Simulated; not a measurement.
# Sm4Se8, PBE: a self-consistent calculation at fixed positions

Program: an electronic-structure code (development build), plane waves with its own PAW datasets. The cell is a known structure type with other elements put in, then strained and with its atoms displaced. It was generated, and needn't be a real material.

## Input

Lengths are in Å, energies in eV and positions fractional. Keys for the starting density, mixing and convergence are left out.

```yaml
crystal:
  lattice:
    - [8.947569, 0.004736, -0.094406]
    - [0.003977, 7.556914, -0.044862]
    - [-0.046036, -0.026057, 4.553651]
  atoms:
    - { symbol: Sm, position: [0.131341, 0.251557, 0.242661] }
    - { symbol: Sm, position: [0.876849, 0.739434, 0.760952] }
    - { symbol: Sm, position: [0.626852, 0.240249, 0.746594] }
    - { symbol: Sm, position: [0.379187, 0.74477, 0.237968] }
    - { symbol: Se, position: [0.072747, 0.880021, 0.272084] }
    - { symbol: Se, position: [0.931584, 0.119524, 0.757052] }
    - { symbol: Se, position: [0.573196, 0.609322, 0.764198] }
    - { symbol: Se, position: [0.440018, 0.375549, 0.256243] }
    - { symbol: Se, position: [0.812583, 0.463929, 0.243066] }
    - { symbol: Se, position: [0.190662, 0.529379, 0.757053] }
    - { symbol: Se, position: [0.322824, 0.03531, 0.756324] }
    - { symbol: Se, position: [0.6842, 0.963838, 0.253077] }
kpoints:
  mp_grid: { grid: [2, 3, 4], shift: [0.0, 0.5, 0.0] }
magnetization:
  spin_polarized: false
scf:
  occupations: { method: fermi_dirac }
  lower_state_search: "off"
hamiltonian:
  pseudopotentials: { kind: paw }
  xc: pbe
basis:
  ecutwfc: 420
```

## Result

- Free energy: -76729.2582 eV per cell, -6394.1048 eV per atom (its zero depends on the PAW datasets)
- Energy extrapolated to zero smearing: -76727.7690 eV per cell
- Valence electrons: 192
- k-points at the start of the run: 14
- Spin: not polarised

Electrons near each atom are the smooth valence density's integral over a sphere (radii in Å: Sm 1.40, Se 1.40). The spheres may overlap, only waves up to 11 Å⁻¹ are summed, and the values aren't ionic charges.

| Atom | Electrons |
|---|---|
| Sm 1 | 13.62 |
| Sm 2 | 13.62 |
| Sm 3 | 13.65 |
| Sm 4 | 13.62 |
| Se 5 | 14.98 |
| Se 6 | 14.97 |
| Se 7 | 15.01 |
| Se 8 | 15.00 |
| Se 9 | 14.88 |
| Se 10 | 14.90 |
| Se 11 | 14.88 |
| Se 12 | 14.89 |

Long-wave Fourier components of the smooth valence density, as the integral over the cell of the density times exp(-iG·r), in electrons:

| h k l | d, Å | Re | Im |
|---|---|---|---|
| 1 0 0 | 8.946 | -2.21 | 0.82 |
| 0 1 0 | 7.556 | -1.11 | -1.58 |
| 1 1 0 | 5.775 | 14.8 | 0.50 |
| 1 -1 0 | 5.770 | 15.0 | -1.67 |
| 0 0 1 | 4.553 | 2.87 | 0.09 |
| 2 0 0 | 4.473 | -2.06 | -0.78 |
| 1 0 -1 | 4.092 | 4.52 | -0.22 |
| 1 0 1 | 4.024 | -6.12 | 1.03 |
| 0 1 -1 | 3.920 | -3.09 | 0.96 |
| 0 1 1 | 3.880 | -1.50 | 0.21 |
| 2 1 0 | 3.851 | -7.65 | 0.13 |
| 2 -1 0 | 3.848 | 9.88 | 0.15 |
| 0 2 0 | 3.778 | 7.61 | -1.83 |
| 1 1 -1 | 3.615 | 1.66 | -2.30 |

This state isn't known to be the ground state. Spin polarisation was switched off, and a magnetic state may lie much lower.
